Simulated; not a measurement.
# Sm4, r2SCAN: a self-consistent calculation at fixed positions

Program: an electronic-structure code (development build), plane waves with its own PAW datasets. The cell is a slab in vacuum. It was generated, and needn't be a real material.

## Input

Lengths are in Å, energies in eV and positions fractional. Keys for the starting density, mixing and convergence are left out.

```yaml
crystal:
  lattice:
    - [3.556132, 0.0, 0.0]
    - [-0.599113, -11.821928, 0.0]
    - [0.0, 0.0, 14.371715]
  atoms:
    - { symbol: Sm, position: [0.641391, 0.991971, 0.206326] }
    - { symbol: Sm, position: [0.634275, 0.502001, 0.178675] }
    - { symbol: Sm, position: [0.098293, 0.26083, 0.103698] }
    - { symbol: Sm, position: [0.621911, 0.744297, 0.03542] }
kpoints:
  mp_grid: { grid: [5, 2, 1], shift: [0.5, 0.5, 0.0] }
magnetization:
  spin_polarized: false
scf:
  occupations: { method: fermi_dirac }
  lower_state_search: standard
hamiltonian:
  pseudopotentials: { kind: paw }
  xc: r2scan
basis:
  ecutwfc: 500
```

## Result

- Free energy: -33006.7200 eV per cell, -8251.6800 eV per atom (its zero depends on the PAW datasets)
- Energy extrapolated to zero smearing: -33006.4323 eV per cell
- Valence electrons: 64
- k-points at the start of the run: 5
- Spin: not polarised

Electrons near each atom are the smooth valence density's integral over a sphere (radii in Å: Sm 1.40). The spheres may overlap, only waves up to 11 Å⁻¹ are summed, and the values aren't ionic charges.

| Atom | Electrons |
|---|---|
| Sm 1 | 13.66 |
| Sm 2 | 13.69 |
| Sm 3 | 13.69 |
| Sm 4 | 13.66 |

Long-wave Fourier components of the smooth valence density, as its integral over the cell times exp(-iG·r), in electrons:

| h k l | d, Å | Re | Im |
|---|---|---|---|
| 0 0 1 | 14.372 | 38.3 | -41.6 |
| 0 1 0 | 11.822 | -1.64 | 0.92 |
| 0 1 1 | 9.130 | -8.47 | 2.81 |
| 0 1 -1 | 9.130 | 1.06 | 3.11 |
| 0 0 2 | 7.186 | -4.36 | -38.1 |
| 0 1 2 | 6.141 | -10.3 | 12.4 |
| 0 1 -2 | 6.141 | 2.79 | 3.35 |
| 0 2 0 | 5.911 | 0.10 | 1.86 |
| 0 2 1 | 5.467 | -11.3 | -12.2 |
| 0 2 -1 | 5.467 | -15.0 | 13.6 |
| 0 0 3 | 4.791 | -16.1 | -8.04 |
| 0 2 2 | 4.565 | -29.0 | -0.19 |
| 0 2 -2 | 4.565 | -32.2 | -2.16 |
| 0 1 3 | 4.440 | -1.18 | 19.3 |

This state isn't known to be the ground state.
